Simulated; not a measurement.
# Ca6Cu2Sn7, r2SCAN: a self-consistent calculation at fixed positions

Program: an electronic-structure code (development build), plane waves with its own PAW datasets. The cell is disordered. It was generated, and needn't be a real material.

## Input

Lengths are in Å, energies in eV and positions fractional. Keys for the starting density, mixing and convergence are left out.

```yaml
crystal:
  lattice:
    - [6.093503, -0.056888, -1.541172]
    - [0.977512, 7.688499, -0.453081]
    - [0.115729, -1.142896, 8.72378]
  atoms:
    - { symbol: Ca, position: [0.185516, 0.037353, 0.227336] }
    - { symbol: Ca, position: [0.395778, 0.654198, 0.314029] }
    - { symbol: Ca, position: [0.245451, 0.378117, 0.505101] }
    - { symbol: Ca, position: [0.962189, 0.934856, 0.851821] }
    - { symbol: Ca, position: [0.735573, 0.325272, 0.44776] }
    - { symbol: Ca, position: [0.579879, 0.667563, 0.699688] }
    - { symbol: Cu, position: [0.746047, 0.957938, 0.262496] }
    - { symbol: Cu, position: [0.332859, 0.314957, 0.086782] }
    - { symbol: Sn, position: [0.169068, 0.93555, 0.570579] }
    - { symbol: Sn, position: [0.519063, 0.224394, 0.821163] }
    - { symbol: Sn, position: [0.890109, 0.672538, 0.420127] }
    - { symbol: Sn, position: [0.461449, 0.942258, 0.971131] }
    - { symbol: Sn, position: [0.989152, 0.628489, 0.039891] }
    - { symbol: Sn, position: [0.055979, 0.353262, 0.788225] }
    - { symbol: Sn, position: [0.577051, 0.006841, 0.534032] }
kpoints:
  mp_grid: { grid: [3, 3, 2], shift: [0.0, 0.5, 0.0] }
magnetization:
  spin_polarized: false
scf:
  occupations: { method: fermi_dirac }
  lower_state_search: "off"
hamiltonian:
  pseudopotentials: { kind: paw }
  xc: r2scan
basis:
  ecutwfc: 500
```

## Result

- Free energy: -66462.5610 eV per cell, -4430.8374 eV per atom (its zero depends on the PAW datasets)
- Energy extrapolated to zero smearing: -66462.4237 eV per cell
- Valence electrons: 196
- k-points at the start of the run: 10
- Spin: not polarised

Electrons near each atom are the smooth valence density's integral over a sphere (radii in Å: Ca 1.40, Cu 1.40, Sn 1.40). The spheres may overlap, only waves up to 11 Å⁻¹ are summed, and the values aren't ionic charges.

| Atom | Electrons |
|---|---|
| Ca 1 | 8.47 |
| Ca 2 | 8.52 |
| Ca 3 | 8.57 |
| Ca 4 | 8.47 |
| Ca 5 | 8.52 |
| Ca 6 | 8.49 |
| Cu 7 | 18.34 |
| Cu 8 | 18.29 |
| Sn 9 | 12.36 |
| Sn 10 | 12.28 |
| Sn 11 | 12.35 |
| Sn 12 | 12.30 |
| Sn 13 | 12.20 |
| Sn 14 | 12.28 |
| Sn 15 | 12.45 |

Long-wave Fourier components of the smooth valence density, as its integral over the cell times exp(-iG·r), in electrons:

| h k l | d, Å | Re | Im |
|---|---|---|---|
| 0 0 1 | 8.453 | -4.80 | -6.45 |
| 0 1 0 | 7.600 | 23.0 | -2.79 |
| 0 1 -1 | 6.167 | -17.1 | -7.60 |
| 1 0 0 | 6.094 | -8.21 | -6.42 |
| 1 0 -1 | 5.527 | -7.86 | -16.8 |
| 0 1 1 | 5.247 | 9.00 | -17.4 |
| 1 1 0 | 4.975 | -37.2 | 29.1 |
| 1 1 -1 | 4.927 | -36.8 | 11.8 |
| 1 -1 0 | 4.561 | 6.58 | -3.77 |
| 1 0 1 | 4.512 | 3.07 | -18.1 |
| 0 0 2 | 4.226 | 9.42 | 5.40 |
| 1 -1 -1 | 4.120 | -2.29 | 6.64 |
| 0 1 -2 | 3.976 | -4.07 | 1.67 |
| 1 -1 1 | 3.915 | 13.0 | -15.3 |

This state isn't known to be the ground state.
